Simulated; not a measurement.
# ReO6YSr2, RPBE: a self-consistent calculation at fixed positions

Program: an electronic-structure code (development build), plane waves with its own PAW datasets. The cell is a known structure type with other elements put in, at an estimated volume. It was generated, and needn't be a real material.

## Input

Lengths are in Å, energies in eV and positions fractional. Keys for the starting density, mixing and convergence are left out.

```yaml
crystal:
  lattice:
    - [0.0, 4.07329113, 4.07329113]
    - [4.07329113, 0.0, 4.07329113]
    - [4.07329113, 4.07329113, 0.0]
  atoms:
    - { symbol: Re, position: [0.0, 0.0, 0.0] }
    - { symbol: O, position: [0.75, 0.25, 0.25] }
    - { symbol: O, position: [0.25, 0.75, 0.25] }
    - { symbol: O, position: [0.25, 0.75, 0.75] }
    - { symbol: O, position: [0.75, 0.25, 0.75] }
    - { symbol: O, position: [0.25, 0.25, 0.75] }
    - { symbol: O, position: [0.75, 0.75, 0.25] }
    - { symbol: "Y", position: [0.5, 0.5, 0.5] }
    - { symbol: Sr, position: [0.25, 0.25, 0.25] }
    - { symbol: Sr, position: [0.75, 0.75, 0.75] }
kpoints:
  mp_grid: { grid: [4, 4, 4], shift: [0.0, 0.0, 0.0] }
magnetization:
  spin_polarized: false
scf:
  occupations: { method: fermi_dirac, width: 0.0121 }
  lower_state_search: "off"
hamiltonian:
  pseudopotentials: { kind: paw }
  xc: rpbe
basis:
  ecutwfc: 420
```

## Result

- Free energy: -25262.2782 eV per cell, -2526.2278 eV per atom (its zero depends on the PAW datasets)
- Energy extrapolated to zero smearing: -25262.2764 eV per cell
- Valence electrons: 82
- k-points at the start of the run: 8
- Spin: not polarised

Electrons near each atom are the smooth valence density's integral over a sphere (radii in Å: Re 1.40, O 0.95, Y 1.40, Sr 1.40). The spheres may overlap, only waves up to 11 Å⁻¹ are summed, and the values aren't ionic charges.

| Atom | Electrons |
|---|---|
| Re 1 | 13.92 |
| O 2 | 5.74 |
| O 3 | 5.74 |
| O 4 | 5.74 |
| O 5 | 5.74 |
| O 6 | 5.74 |
| O 7 | 5.74 |
| Y 8 | 10.06 |
| Sr 9 | 7.99 |
| Sr 10 | 7.99 |

Long-wave Fourier components of the smooth valence density, as its integral over the cell times exp(-iG·r), in electrons:

| h k l | d, Å | Re | Im |
|---|---|---|---|
| 0 0 1 | 4.703 | 3.39 | 0.00 |
| 0 1 0 | 4.703 | 3.39 | 0.00 |
| 1 0 0 | 4.703 | 3.39 | 0.00 |
| 1 1 1 | 4.703 | 3.39 | 0.00 |
| 0 1 1 | 4.073 | 15.6 | 0.00 |
| 1 0 1 | 4.073 | 15.6 | 0.00 |
| 1 1 0 | 4.073 | 15.6 | 0.00 |
| 0 1 -1 | 2.880 | 12.8 | 0.00 |
| 1 0 -1 | 2.880 | 12.8 | 0.00 |
| 1 1 2 | 2.880 | 12.8 | 0.00 |
| 1 2 1 | 2.880 | 12.8 | 0.00 |
| 1 -1 0 | 2.880 | 12.8 | 0.00 |
| 2 1 1 | 2.880 | 12.8 | 0.00 |
| 0 1 2 | 2.456 | 2.19 | 0.00 |

This state isn't known to be the ground state.
